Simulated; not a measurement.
# Ca6Ga2, PBE: a self-consistent calculation at fixed positions

Program: an electronic-structure code (development build), plane waves with its own PAW datasets. The cell is a known structure type with other elements put in, then strained and with its atoms displaced. It was generated, and needn't be a real material.

## Input

Lengths are in Å, energies in eV and positions fractional. Keys for the starting density, mixing and convergence are left out.

```yaml
crystal:
  lattice:
    - [5.559984, -0.015821, 0.057127]
    - [-0.015821, 5.664019, -0.022146]
    - [0.057127, -0.022146, 5.62668]
  atoms:
    - { symbol: Ca, position: [0.246204, 0.986858, 0.492364] }
    - { symbol: Ca, position: [0.512428, 0.744992, 0.999491] }
    - { symbol: Ca, position: [0.745872, 0.986386, 0.496882] }
    - { symbol: Ca, position: [0.495097, 0.255556, 0.985465] }
    - { symbol: Ca, position: [0.998936, 0.492915, 0.752938] }
    - { symbol: Ca, position: [0.993391, 0.501174, 0.225501] }
    - { symbol: Ga, position: [0.001763, 0.006089, 0.006545] }
    - { symbol: Ga, position: [0.506429, 0.494018, 0.500735] }
kpoints:
  mp_grid: { grid: [3, 3, 3], shift: [0.5, 0.5, 0.5] }
magnetization:
  spin_polarized: false
scf:
  occupations: { method: fermi_dirac }
  lower_state_search: "off"
hamiltonian:
  pseudopotentials: { kind: paw }
  xc: pbe
basis:
  ecutwfc: 420
```

## Result

- Free energy: -18464.9906 eV per cell, -2308.1238 eV per atom (its zero depends on the PAW datasets)
- Energy extrapolated to zero smearing: -18464.8484 eV per cell
- Valence electrons: 86
- k-points at the start of the run: 14
- Spin: not polarised

Electrons near each atom are the smooth valence density's integral over a sphere (radii in Å: Ca 1.40, Ga 1.40). The spheres may overlap, only waves up to 11 Å⁻¹ are summed, and the values aren't ionic charges.

| Atom | Electrons |
|---|---|
| Ca 1 | 8.69 |
| Ca 2 | 8.71 |
| Ca 3 | 8.70 |
| Ca 4 | 8.71 |
| Ca 5 | 8.72 |
| Ca 6 | 8.71 |
| Ga 7 | 12.12 |
| Ga 8 | 12.10 |

Long-wave Fourier components of the smooth valence density, as its integral over the cell times exp(-iG·r), in electrons:

| h k l | d, Å | Re | Im |
|---|---|---|---|
| 0 1 0 | 5.664 | -0.61 | 0.19 |
| 0 0 1 | 5.626 | 1.40 | -0.11 |
| 1 0 0 | 5.559 | 0.02 | 1.12 |
| 0 1 -1 | 4.007 | 4.65 | -0.09 |
| 1 0 1 | 3.995 | 8.59 | -1.24 |
| 1 -1 0 | 3.978 | 8.47 | -0.65 |
| 0 1 1 | 3.976 | 6.64 | -2.19 |
| 1 1 0 | 3.957 | 6.95 | -1.13 |
| 1 0 -1 | 3.914 | 8.44 | 0.87 |
| 1 -1 1 | 3.279 | -0.12 | 0.59 |
| 1 1 1 | 3.250 | -1.88 | -0.94 |
| 1 1 -1 | 3.223 | -0.66 | -0.08 |
| 1 -1 -1 | 3.218 | 0.17 | 1.33 |
| 0 2 0 | 2.832 | 28.0 | 2.17 |

This state isn't known to be the ground state.
